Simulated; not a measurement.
# CH3, r2SCAN: a self-consistent calculation at fixed positions

Program: an electronic-structure code (development build), plane waves with its own PAW datasets. The system is an isolated atom, molecule or cluster in a periodic box.

## Input

Lengths are in Å, energies in eV and positions fractional. Keys for the starting density, mixing and convergence are left out.

```yaml
crystal:
  lattice:
    - [9.517514, 0.0, 0.0]
    - [0.0, 11.073157, 0.0]
    - [0.0, 0.0, 10.641681]
  atoms:
    - { symbol: C, position: [0.472739788, 0.512105673, 0.488962576], spin: 1.0 }
    - { symbol: H, position: [0.527260212, 0.535547942, 0.581165288], spin: 0.0 }
    - { symbol: H, position: [0.521312909, 0.571854801, 0.418834712], spin: 0.0 }
    - { symbol: H, position: [0.492562544, 0.428145199, 0.473663675], spin: 0.0 }
kpoints:
  mp_grid: { grid: [1, 1, 1], shift: [0.0, 0.0, 0.0] }
magnetization:
  spin_polarized: true
scf:
  occupations: { method: gaussian, width: 0.135 }
hamiltonian:
  pseudopotentials: { kind: paw }
  xc: r2scan
basis:
  ecutwfc: 500
```

## Result

- Free energy: -297.6287 eV per cell, -74.4072 eV per atom (its zero depends on the PAW datasets)
- Energy extrapolated to zero smearing: -297.6287 eV per cell
- Valence electrons: 7
- k-points at the start of the run: 1
- Spin: collinear
- Total spin moment of the cell: about 1.0 μB

Electrons near each atom are the smooth valence density's integral over a sphere (radii in Å: C 1.06, H 0.66). The spheres may overlap, only waves up to 11 Å⁻¹ are summed, and the values aren't ionic charges. The spin moments are the program's own, from other spheres that don't overlap.

| Atom | Electrons | Spin moment, μB |
|---|---|---|
| C 1 | 4.27 | 0.14 |
| H 2 | 0.82 | 0.00 |
| H 3 | 0.86 | 0.00 |
| H 4 | 1.05 | 0.00 |

Long-wave Fourier components of the smooth valence density, as its integral over the cell times exp(-iG·r), in electrons:

| h k l | d, Å | Re | Im |
|---|---|---|---|
| 0 1 0 | 11.073 | -6.53 | 0.52 |
| 0 0 1 | 10.642 | -6.46 | -0.42 |
| 1 0 0 | 9.518 | -6.55 | -0.47 |
| 0 1 1 | 7.673 | 6.08 | -0.07 |
| 0 1 -1 | 7.673 | 5.99 | -0.79 |
| 1 1 0 | 7.218 | 6.07 | -0.03 |
| 1 -1 0 | 7.218 | 6.16 | 0.93 |
| 1 0 1 | 7.094 | 5.99 | 0.86 |
| 1 0 -1 | 7.094 | 6.12 | 0.07 |
| 1 1 1 | 5.973 | -5.60 | -0.38 |
| 1 1 -1 | 5.973 | -5.64 | 0.28 |
| 1 -1 1 | 5.973 | -5.58 | -1.19 |
| 1 -1 -1 | 5.973 | -5.80 | -0.50 |
| 0 2 0 | 5.537 | 5.28 | -0.90 |

This state isn't known to be the ground state.
